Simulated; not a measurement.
# RbHgI3, HSE06: a self-consistent calculation at fixed positions

Program: an electronic-structure code (development build), plane waves with its own PAW datasets. The cell is a known structure type with other elements put in, then strained and with its atoms displaced. It was generated, and needn't be a real material.

## Input

Lengths are in Å, energies in eV and positions fractional. Keys for the starting density, mixing and convergence are left out.

```yaml
crystal:
  lattice:
    - [5.457321, 0.010334, -0.046011]
    - [0.010334, 5.565678, 0.040915]
    - [-0.046011, 0.040915, 5.647101]
  atoms:
    - { symbol: Rb, position: [0.999418, 0.998353, 0.940253] }
    - { symbol: Hg, position: [0.511502, 0.548085, 0.467944] }
    - { symbol: I, position: [0.970377, 0.480926, 0.520169] }
    - { symbol: I, position: [0.533884, 0.959264, 0.478882] }
    - { symbol: I, position: [0.463631, 0.485178, 0.995063] }
kpoints:
  mp_grid: { grid: [2, 2, 2], shift: [0, 0, 0] }
magnetization:
  spin_polarized: false
scf:
  occupations: { method: gaussian, width: 0.0306 }
hamiltonian:
  pseudopotentials: { kind: paw }
  xc: hse06
basis:
  ecutwfc: 420
```

## Result

The hybrid ran on the mesh above. Its free energy and density were then corrected to a 4×3×3 mesh, by adding the change that a PBE run showed between the two meshes.

- Free energy: -39640.3722 eV per cell, -7928.0744 eV per atom (its zero depends on the PAW datasets)
- Valence electrons: 80
- k-points at the start of the run: 8
- Spin: not polarised

Electrons near each atom are the smooth valence density's integral over a sphere (radii in Å: Rb 1.40, Hg 1.40, I 1.40). The spheres may overlap, only waves up to 11 Å⁻¹ are summed, and the values aren't ionic charges.

| Atom | Electrons |
|---|---|
| Rb 1 | 7.45 |
| Hg 2 | 18.98 |
| I 3 | 15.26 |
| I 4 | 15.40 |
| I 5 | 15.21 |

Long-wave Fourier components of the smooth valence density, as its integral over the cell times exp(-iG·r), in electrons:

| h k l | d, Å | Re | Im |
|---|---|---|---|
| 0 0 1 | 5.646 | -24.6 | -0.53 |
| 0 1 0 | 5.565 | -24.2 | 5.73 |
| 1 0 0 | 5.457 | -24.0 | 3.66 |
| 0 1 1 | 3.993 | 8.58 | -5.77 |
| 1 0 -1 | 3.957 | 7.18 | -16.5 |
| 0 1 -1 | 3.935 | 5.51 | -8.46 |
| 1 1 0 | 3.904 | 6.87 | -5.73 |
| 1 0 1 | 3.892 | 7.76 | -0.92 |
| 1 -1 0 | 3.889 | 8.80 | 9.74 |
| 1 -1 -1 | 3.236 | 21.2 | -4.99 |
| 1 1 -1 | 3.213 | 23.9 | 12.2 |
| 1 1 1 | 3.209 | 22.4 | 11.5 |
| 1 -1 1 | 3.170 | 23.4 | -6.25 |
| 0 0 2 | 2.823 | 41.7 | 7.97 |

This state isn't known to be the ground state.
